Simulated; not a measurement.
# HgSnCu2S4, PBE: a self-consistent calculation at fixed positions

Program: an electronic-structure code (development build), plane waves with its own PAW datasets. The cell matches entry 2312276 of the Crystallography Open Database, at 1.009 times its volume per atom.

## Input

Lengths are in Å, energies in eV and positions fractional. Keys for the starting density, mixing and convergence are left out.

```yaml
crystal:
  lattice:
    - [0.0, 5.596462, 0.0]
    - [5.596462, 0.0, 0.0]
    - [2.798231, 2.798231, -5.446215]
  atoms:
    - { symbol: Hg, position: [0.0, 0.0, 0.0] }
    - { symbol: Sn, position: [0.5, 0.5, 0.0] }
    - { symbol: Cu, position: [0.25, 0.75, 0.5] }
    - { symbol: Cu, position: [0.75, 0.25, 0.5] }
    - { symbol: S, position: [0.60342, 0.60342, 0.27356] }
    - { symbol: S, position: [0.39658, 0.87698, 0.72644] }
    - { symbol: S, position: [0.12302, 0.12302, 0.27356] }
    - { symbol: S, position: [0.87698, 0.39658, 0.72644] }
kpoints:
  mp_grid: { grid: [4, 4, 4], shift: [0.0, 0.0, 0.0] }
magnetization:
  spin_polarized: false
scf:
  occupations: { method: gaussian, width: 0.2431 }
  lower_state_search: "off"
hamiltonian:
  pseudopotentials: { kind: paw }
  xc: pbe
basis:
  ecutwfc: 420
```

## Result

- Free energy: -36698.5454 eV per cell, -4587.3182 eV per atom (its zero depends on the PAW datasets)
- Energy extrapolated to zero smearing: -36698.5404 eV per cell
- Valence electrons: 96
- k-points at the start of the run: 13
- Spin: not polarised

Electrons near each atom are the smooth valence density's integral over a sphere (radii in Å: Hg 1.40, Sn 1.40, Cu 1.40, S 1.32). The spheres may overlap, only waves up to 11 Å⁻¹ are summed, and the values aren't ionic charges.

| Atom | Electrons |
|---|---|
| Hg 1 | 18.60 |
| Sn 2 | 12.37 |
| Cu 3 | 18.65 |
| Cu 4 | 18.65 |
| S 5 | 5.42 |
| S 6 | 5.42 |
| S 7 | 5.42 |
| S 8 | 5.42 |

Long-wave Fourier components of the smooth valence density, as its integral over the cell times exp(-iG·r), in electrons:

| h k l | d, Å | Re | Im |
|---|---|---|---|
| 0 0 1 | 5.446 | -9.00 | 0.00 |
| 0 1 0 | 4.978 | 4.83 | 0.00 |
| 1 0 0 | 4.978 | 4.83 | 0.00 |
| 0 1 1 | 4.978 | 4.83 | 0.00 |
| 1 0 1 | 4.978 | 4.83 | 0.00 |
| 1 1 1 | 3.957 | -7.47 | 0.00 |
| 1 -1 0 | 3.957 | -7.47 | 0.00 |
| 1 1 0 | 3.201 | 51.6 | -11.5 |
| 1 1 2 | 3.201 | 51.6 | 11.5 |
| 1 -1 1 | 3.201 | 51.6 | -11.5 |
| 1 -1 -1 | 3.201 | 51.6 | 11.5 |
| 0 1 2 | 3.046 | 5.07 | 0.00 |
| 0 1 -1 | 3.046 | 5.07 | 0.00 |
| 1 0 2 | 3.046 | 5.07 | 0.00 |

This state isn't known to be the ground state.
